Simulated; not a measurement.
# Yb2, PBE: a self-consistent calculation at fixed positions

Program: an electronic-structure code (development build), plane waves with its own PAW datasets. The cell is a known structure type with other elements put in, at an estimated volume. It was generated, and needn't be a real material.

## Input

Lengths are in Å, energies in eV and positions fractional. Keys for the starting density, mixing and convergence are left out.

```yaml
crystal:
  lattice:
    - [1.708027, 2.958388, 0.0]
    - [-1.708027, 2.958388, 0.0]
    - [0.0, 0.0, 5.363286]
  atoms:
    - { symbol: Yb, position: [0.33333, 0.33334, 0.25] }
    - { symbol: Yb, position: [0.66666, 0.66667, 0.75] }
kpoints:
  mp_grid: { grid: [6, 6, 4], shift: [0.0, 0.0, 0.0] }
magnetization:
  spin_polarized: false
scf:
  occupations: { method: fermi_dirac }
  lower_state_search: "off"
hamiltonian:
  pseudopotentials: { kind: paw }
  xc: pbe
basis:
  ecutwfc: 420
```

## Result

- Free energy: -27589.7526 eV per cell, -13794.8763 eV per atom (its zero depends on the PAW datasets)
- Energy extrapolated to zero smearing: -27589.6723 eV per cell
- Valence electrons: 48
- k-points at the start of the run: 21
- Spin: not polarised

Electrons near each atom are the smooth valence density's integral over a sphere (radii in Å: Yb 1.40). The spheres may overlap, only waves up to 11 Å⁻¹ are summed, and the values aren't ionic charges.

| Atom | Electrons |
|---|---|
| Yb 1 | 22.16 |
| Yb 2 | 22.16 |

Long-wave Fourier components of the smooth valence density, as its integral over the cell times exp(-iG·r), in electrons:

| h k l | d, Å | Re | Im |
|---|---|---|---|
| 1 1 0 | 2.958 | -16.2 | 0.00 |
| 0 1 0 | 2.958 | -16.2 | 0.00 |
| 1 0 0 | 2.958 | -16.2 | 0.00 |
| 0 0 2 | 2.682 | -30.5 | 0.00 |
| 1 1 1 | 2.590 | 25.8 | 0.00 |
| 1 1 -1 | 2.590 | -25.8 | 0.00 |
| 0 1 1 | 2.590 | -25.8 | 0.00 |
| 0 1 -1 | 2.590 | 25.8 | 0.00 |
| 1 0 1 | 2.590 | -25.8 | 0.00 |
| 1 0 -1 | 2.590 | 25.8 | 0.00 |
| 1 1 2 | 1.987 | 11.9 | 0.00 |
| 1 1 -2 | 1.987 | 11.9 | 0.00 |
| 0 1 2 | 1.987 | 11.9 | 0.00 |
| 0 1 -2 | 1.987 | 11.9 | 0.00 |

This state isn't known to be the ground state.
